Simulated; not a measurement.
# BaCoO3, LC-ωPBE: a self-consistent calculation at fixed positions

Program: an electronic-structure code (development build), plane waves with its own PAW datasets. The cell is a known structure type with other elements put in, at an estimated volume. It was generated, and needn't be a real material.

## Input

Lengths are in Å, energies in eV and positions fractional. Keys for the starting density, mixing and convergence are left out.

```yaml
crystal:
  lattice:
    - [3.99281931, 0.0, 0.0]
    - [0.0, 3.99281931, 0.0]
    - [0.0, 0.0, 3.99281931]
  atoms:
    - { symbol: Ba, position: [0.5, 0.5, 0.5] }
    - { symbol: Co, position: [0.0, 0.0, 0.0] }
    - { symbol: O, position: [0.0, 0.5, 0.0] }
    - { symbol: O, position: [0.5, 0.0, 0.0] }
    - { symbol: O, position: [0.0, 0.0, 0.5] }
kpoints:
  mp_grid: { grid: [3, 3, 3], shift: [0, 0, 0] }
magnetization:
  spin_polarized: false
scf:
  occupations: { method: fermi_dirac }
hamiltonian:
  pseudopotentials: { kind: paw }
  xc: lc_wpbe
basis:
  ecutwfc: 420
```

## Result

The hybrid ran on the mesh above. Its free energy and density were then corrected to a 5×5×5 mesh, by adding the change that a PBE run showed between the two meshes.

- Free energy: -12775.0204 eV per cell, -2555.0041 eV per atom (its zero depends on the PAW datasets)
- Valence electrons: 45
- k-points at the start of the run: 4
- Spin: not polarised

Electrons near each atom are the smooth valence density's integral over a sphere (radii in Å: Ba 1.40, Co 1.39, O 0.95). The spheres may overlap, only waves up to 11 Å⁻¹ are summed, and the values aren't ionic charges.

| Atom | Electrons |
|---|---|
| Ba 1 | 7.35 |
| Co 2 | 16.84 |
| O 3 | 5.62 |
| O 4 | 5.62 |
| O 5 | 5.62 |

Long-wave Fourier components of the smooth valence density, as the integral over the cell of the density times exp(-iG·r), in electrons:

| h k l | d, Å | Re | Im |
|---|---|---|---|
| 0 0 1 | 3.993 | 13.7 | 0.00 |
| 0 1 0 | 3.993 | 13.7 | 0.00 |
| 1 0 0 | 3.993 | 13.7 | 0.00 |
| 0 1 1 | 2.823 | 10.6 | 0.00 |
| 0 1 -1 | 2.823 | 10.6 | 0.00 |
| 1 0 1 | 2.823 | 10.6 | 0.00 |
| 1 0 -1 | 2.823 | 10.6 | 0.00 |
| 1 1 0 | 2.823 | 10.6 | 0.00 |
| 1 -1 0 | 2.823 | 10.6 | 0.00 |
| 1 1 1 | 2.305 | -1.98 | 0.00 |
| 1 1 -1 | 2.305 | -1.98 | 0.00 |
| 1 -1 1 | 2.305 | -1.98 | 0.00 |
| 1 -1 -1 | 2.305 | -1.98 | 0.00 |
| 0 0 2 | 1.996 | 19.2 | 0.00 |

This state isn't known to be the ground state. Spin polarisation was switched off, and a magnetic state may lie much lower.
